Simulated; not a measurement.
# Os2Si2La, PBE: a self-consistent calculation at fixed positions

Program: an electronic-structure code (development build), plane waves with its own PAW datasets. The cell is a slab in vacuum. It was generated, and needn't be a real material.

## Input

Lengths are in Å, energies in eV and positions fractional. Keys for the starting density, mixing and convergence are left out.

```yaml
crystal:
  lattice:
    - [4.158457, 0.0, 0.0]
    - [0.138036, -4.143113, 0.0]
    - [0.0, 0.0, 20.92103524]
  atoms:
    - { symbol: Os, position: [0.728176, 0.15771, 0.40628965] }
    - { symbol: Os, position: [0.142568, 0.683166, 0.40839263] }
    - { symbol: Si, position: [0.167281, 0.193256, 0.59371035] }
    - { symbol: Si, position: [0.222528, 0.202751, 0.46623099] }
    - { symbol: La, position: [0.668869, 0.681013, 0.5268283] }
kpoints:
  mp_grid: { grid: [4, 4, 1], shift: [0.5, 0.0, 0.0] }
magnetization:
  spin_polarized: true
  magnetic_field: -23.57
scf:
  occupations: { method: fermi_dirac }
hamiltonian:
  pseudopotentials: { kind: paw }
  xc: pbe
efield:
  axis: 3
  dipole_correction: true
basis:
  ecutwfc: 420
```

## Result

- Free energy: -30287.5669 eV per cell, -6057.5134 eV per atom (its zero depends on the PAW datasets)
- Energy extrapolated to zero smearing: -30287.4689 eV per cell
- Valence electrons: 51
- k-points at the start of the run: 8
- Spin: collinear, with every site's spin moment under 0.01 μB

Electrons near each atom are the smooth valence density's integral over a sphere (radii in Å: Os 1.40, Si 1.40, La 1.40). The spheres may overlap, only waves up to 11 Å⁻¹ are summed, and the values aren't ionic charges.

| Atom | Electrons |
|---|---|
| Os 1 | 14.73 |
| Os 2 | 14.76 |
| Si 3 | 2.92 |
| Si 4 | 3.94 |
| La 5 | 8.23 |

Long-wave Fourier components of the smooth valence density, as its integral over the cell times exp(-iG·r), in electrons:

| h k l | d, Å | Re | Im |
|---|---|---|---|
| 0 0 1 | 20.921 | -44.0 | -14.2 |
| 0 0 2 | 10.460 | 26.1 | 22.8 |
| 0 0 3 | 6.974 | -4.77 | -22.6 |
| 0 0 4 | 5.230 | -12.0 | 14.5 |
| 0 0 5 | 4.184 | 19.6 | -2.38 |
| 1 0 0 | 4.156 | 4.11 | 4.03 |
| 0 1 0 | 4.143 | 0.35 | 2.63 |
| 1 0 1 | 4.077 | -1.91 | -6.86 |
| 1 0 -1 | 4.077 | -4.16 | -0.71 |
| 0 1 1 | 4.064 | 0.15 | -3.91 |
| 0 1 -1 | 4.064 | -0.06 | -1.71 |
| 1 0 2 | 3.862 | -1.06 | 8.31 |
| 1 0 -2 | 3.862 | 1.70 | -2.06 |
| 0 1 2 | 3.852 | -0.89 | 5.08 |

This state isn't known to be the ground state.
